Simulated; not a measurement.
# Cu8Cs2S6, a composed functional: a self-consistent calculation at fixed positions

Program: an electronic-structure code (development build), plane waves with its own PAW datasets. The cell is a known structure type with other elements put in, at an estimated volume. It was generated, and needn't be a real material.

## Input

Lengths are in Å, energies in eV and positions fractional. Keys for the starting density, mixing and convergence are left out.

```yaml
crystal:
  lattice:
    - [4.137115, 0.0, 0.0]
    - [2.068557, -7.066297, 0.0]
    - [0.0, 0.0, -10.574495]
  atoms:
    - { symbol: Cu, position: [0.1076, 0.7848, 0.4691] }
    - { symbol: Cu, position: [0.8924, 0.2152, 0.9691] }
    - { symbol: Cu, position: [0.8924, 0.2152, 0.5309] }
    - { symbol: Cu, position: [0.1076, 0.7848, 0.0309] }
    - { symbol: Cs, position: [0.2456, 0.5088, 0.75] }
    - { symbol: Cs, position: [0.7544, 0.4912, 0.25] }
    - { symbol: S, position: [0.0684, 0.8632, 0.25] }
    - { symbol: S, position: [0.9316, 0.1368, 0.75] }
    - { symbol: S, position: [0.6492, 0.7016, 0.5536] }
    - { symbol: S, position: [0.3508, 0.2984, 0.0536] }
    - { symbol: S, position: [0.3508, 0.2984, 0.4464] }
    - { symbol: S, position: [0.6492, 0.7016, 0.9464] }
    - { symbol: Cu, position: [0.4977, 0.0046, 0.6268] }
    - { symbol: Cu, position: [0.5023, 0.9954, 0.1268] }
    - { symbol: Cu, position: [0.5023, 0.9954, 0.3732] }
    - { symbol: Cu, position: [0.4977, 0.0046, 0.8732] }
kpoints:
  mp_grid: { grid: [5, 3, 2], shift: [0.0, 0.0, 0.0] }
magnetization:
  spin_polarized: false
scf:
  occupations: { method: fermi_dirac, width: 0.0965 }
  lower_state_search: "off"
hamiltonian:
  pseudopotentials: { kind: paw }
  xc: { exchange: { rpw86: 0.77, pbe: 0.23 }, correlation: pbe }
basis:
  ecutwfc: 420
```

## Result

- Free energy: -70085.2436 eV per cell, -4380.3277 eV per atom (its zero depends on the PAW datasets)
- Energy extrapolated to zero smearing: -70085.1037 eV per cell
- Valence electrons: 206
- k-points at the start of the run: 16
- Spin: not polarised

Electrons near each atom are the smooth valence density's integral over a sphere (radii in Å: Cu 1.40, Cs 1.40, S 1.32). The spheres may overlap, only waves up to 11 Å⁻¹ are summed, and the values aren't ionic charges.

| Atom | Electrons |
|---|---|
| Cu 1 | 18.54 |
| Cu 2 | 18.54 |
| Cu 3 | 18.54 |
| Cu 4 | 18.54 |
| Cs 5 | 6.76 |
| Cs 6 | 6.76 |
| S 7 | 5.34 |
| S 8 | 5.34 |
| S 9 | 5.37 |
| S 10 | 5.37 |
| S 11 | 5.37 |
| S 12 | 5.37 |
| Cu 13 | 18.49 |
| Cu 14 | 18.49 |
| Cu 15 | 18.49 |
| Cu 16 | 18.49 |

Long-wave Fourier components of the smooth valence density, as its integral over the cell times exp(-iG·r), in electrons:

| h k l | d, Å | Re | Im |
|---|---|---|---|
| 0 1 0 | 7.066 | 73.5 | 0.00 |
| 0 1 1 | 5.875 | 15.1 | 0.00 |
| 0 1 -1 | 5.875 | -15.1 | 0.00 |
| 0 0 2 | 5.287 | 55.2 | 0.00 |
| 0 1 2 | 4.233 | 12.7 | 0.00 |
| 0 1 -2 | 4.233 | 12.7 | 0.00 |
| 1 0 0 | 3.970 | -16.1 | 0.00 |
| 1 1 0 | 3.970 | -16.1 | 0.00 |
| 1 0 1 | 3.717 | -5.19 | 0.00 |
| 1 0 -1 | 3.717 | 5.19 | 0.00 |
| 1 1 1 | 3.717 | 5.19 | 0.00 |
| 1 1 -1 | 3.717 | -5.19 | 0.00 |
| 0 2 0 | 3.533 | 1.71 | 0.00 |
| 0 2 1 | 3.351 | 16.5 | 0.00 |

This state isn't known to be the ground state.
